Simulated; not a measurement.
# Br4Cd2, PBE: a self-consistent calculation at fixed positions

Program: an electronic-structure code (development build), plane waves with its own PAW datasets. The cell is a slab in vacuum. It was generated, and needn't be a real material.

## Input

Lengths are in Å, energies in eV and positions fractional. Keys for the starting density, mixing and convergence are left out.

```yaml
crystal:
  lattice:
    - [12.924973, 0.0, 0.0]
    - [-0.063376, 4.246077, 0.0]
    - [0.0, 0.0, 16.69241842]
  atoms:
    - { symbol: Br, position: [0.986489, 0.535131, 0.49328815] }
    - { symbol: Br, position: [0.477806, 0.125117, 0.56553241] }
    - { symbol: Cd, position: [0.349962, 0.633047, 0.49944775] }
    - { symbol: Cd, position: [0.857027, 0.108169, 0.56695073] }
    - { symbol: Br, position: [0.250712, 0.154794, 0.44127368] }
    - { symbol: Br, position: [0.758391, 0.028524, 0.43304927] }
kpoints:
  mp_grid: { grid: [2, 4, 1], shift: [0.5, 0.5, 0.0] }
magnetization:
  spin_polarized: false
scf:
  occupations: { method: fermi_dirac }
hamiltonian:
  pseudopotentials: { kind: paw }
  xc: pbe
basis:
  ecutwfc: 420
```

## Result

- Free energy: -27643.9133 eV per cell, -4607.3189 eV per atom (its zero depends on the PAW datasets)
- Energy extrapolated to zero smearing: -27643.8915 eV per cell
- Valence electrons: 68
- k-points at the start of the run: 4
- Spin: not polarised

Electrons near each atom are the smooth valence density's integral over a sphere (radii in Å: Br 1.40, Cd 1.40). The spheres may overlap, only waves up to 11 Å⁻¹ are summed, and the values aren't ionic charges.

| Atom | Electrons |
|---|---|
| Br 1 | 5.94 |
| Br 2 | 5.98 |
| Cd 3 | 18.51 |
| Cd 4 | 18.49 |
| Br 5 | 6.05 |
| Br 6 | 5.96 |

Long-wave Fourier components of the smooth valence density, as its integral over the cell times exp(-iG·r), in electrons:

| h k l | d, Å | Re | Im |
|---|---|---|---|
| 0 0 1 | 16.692 | -63.3 | 4.99 |
| 1 0 0 | 12.924 | 0.98 | -0.89 |
| 1 0 1 | 10.219 | -5.77 | 3.91 |
| 1 0 -1 | 10.219 | 4.80 | 0.41 |
| 0 0 2 | 8.346 | 50.7 | -8.85 |
| 1 0 2 | 7.011 | 8.47 | -8.90 |
| 1 0 -2 | 7.011 | -10.4 | -2.24 |
| 2 0 0 | 6.462 | -9.68 | 37.6 |
| 2 0 1 | 6.026 | 1.63 | -30.6 |
| 2 0 -1 | 6.026 | 16.0 | -40.3 |
| 0 0 3 | 5.564 | -34.2 | 10.8 |
| 1 0 3 | 5.111 | -8.45 | 14.5 |
| 1 0 -3 | 5.111 | 14.8 | 5.59 |
| 2 0 2 | 5.109 | 6.05 | 21.5 |

This state isn't known to be the ground state.
